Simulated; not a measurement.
# InLi2Au, LDA +U with spin-orbit coupling: a self-consistent calculation at fixed positions

Program: an electronic-structure code (development build), plane waves with its own PAW datasets. The cell is strained, with displaced atoms. It was generated, and needn't be a real material.

## Input

Lengths are in Å, energies in eV and positions fractional. Keys for the starting density, mixing and convergence are left out.

```yaml
crystal:
  lattice:
    - [0.02458, 3.173076, 3.167597]
    - [3.217974, 0.035159, 3.157017]
    - [3.243121, 3.187644, 0.010012]
  atoms:
    - { symbol: In, position: [0.989572, 0.028738, 0.996311] }
    - { symbol: Li, position: [0.241825, 0.219281, 0.257642] }
    - { symbol: Au, position: [0.720498, 0.752888, 0.732216] }
    - { symbol: Li, position: [0.493988, 0.497102, 0.493826] }
kpoints:
  mp_grid: { grid: [5, 5, 5], shift: [0.5, 0.0, 0.5] }
magnetization:
  noncollinear: true
  spin_orbit: true
scf:
  occupations: { method: fermi_dirac }
hamiltonian:
  pseudopotentials: { kind: paw_fr }
  xc: lda
  hubbard:
    projectors: all-electron-ortho-atomic
    sites: [{ species: Au, l: d, u_eff: 7.76 }]
    double_counting: amf
basis:
  ecutwfc: 420
```

## Result

- Free energy: -18765.3644 eV per cell, -4691.3411 eV per atom (its zero depends on the PAW datasets)
- Energy extrapolated to zero smearing: -18765.3484 eV per cell
- Valence electrons: 38
- k-points at the start of the run: 63
- Spin: spinor wavefunctions, with every site's spin moment under 0.01 μB

Electrons near each atom are the smooth valence density's integral over a sphere (radii in Å: In 1.40, Li 1.40, Au 1.40). The spheres may overlap, only waves up to 11 Å⁻¹ are summed, and the values aren't ionic charges.

| Atom | Electrons |
|---|---|
| In 1 | 11.69 |
| Li 2 | 2.81 |
| Au 3 | 17.97 |
| Li 4 | 2.86 |

Eigenvalues of the Hubbard occupation matrices (spin and orbital together):

- Au 3 5d: 0.95 0.95 0.96 0.96 0.96 0.96 0.98 0.98 0.98 0.98

Long-wave Fourier components of the smooth valence density, as its integral over the cell times exp(-iG·r), in electrons:

| h k l | d, Å | Re | Im |
|---|---|---|---|
| 1 1 1 | 3.698 | 10.1 | -12.1 |
| 0 0 1 | 3.682 | 5.13 | 11.6 |
| 1 0 0 | 3.660 | 4.30 | 11.8 |
| 0 1 0 | 3.644 | 7.22 | 9.92 |
| 0 1 1 | 3.218 | -4.39 | -2.59 |
| 1 0 1 | 3.162 | -3.79 | -2.74 |
| 1 1 0 | 3.157 | -4.12 | -3.30 |
| 1 1 2 | 2.273 | 16.5 | 3.29 |
| 1 0 -1 | 2.254 | 17.0 | 1.00 |
| 1 2 1 | 2.253 | 16.4 | 1.45 |
| 2 1 1 | 2.242 | 16.0 | 4.17 |
| 1 -1 0 | 2.238 | 16.6 | 2.82 |
| 0 1 -1 | 2.227 | 16.6 | -1.83 |
| 1 2 2 | 1.943 | 1.00 | 3.44 |

This state isn't known to be the ground state.
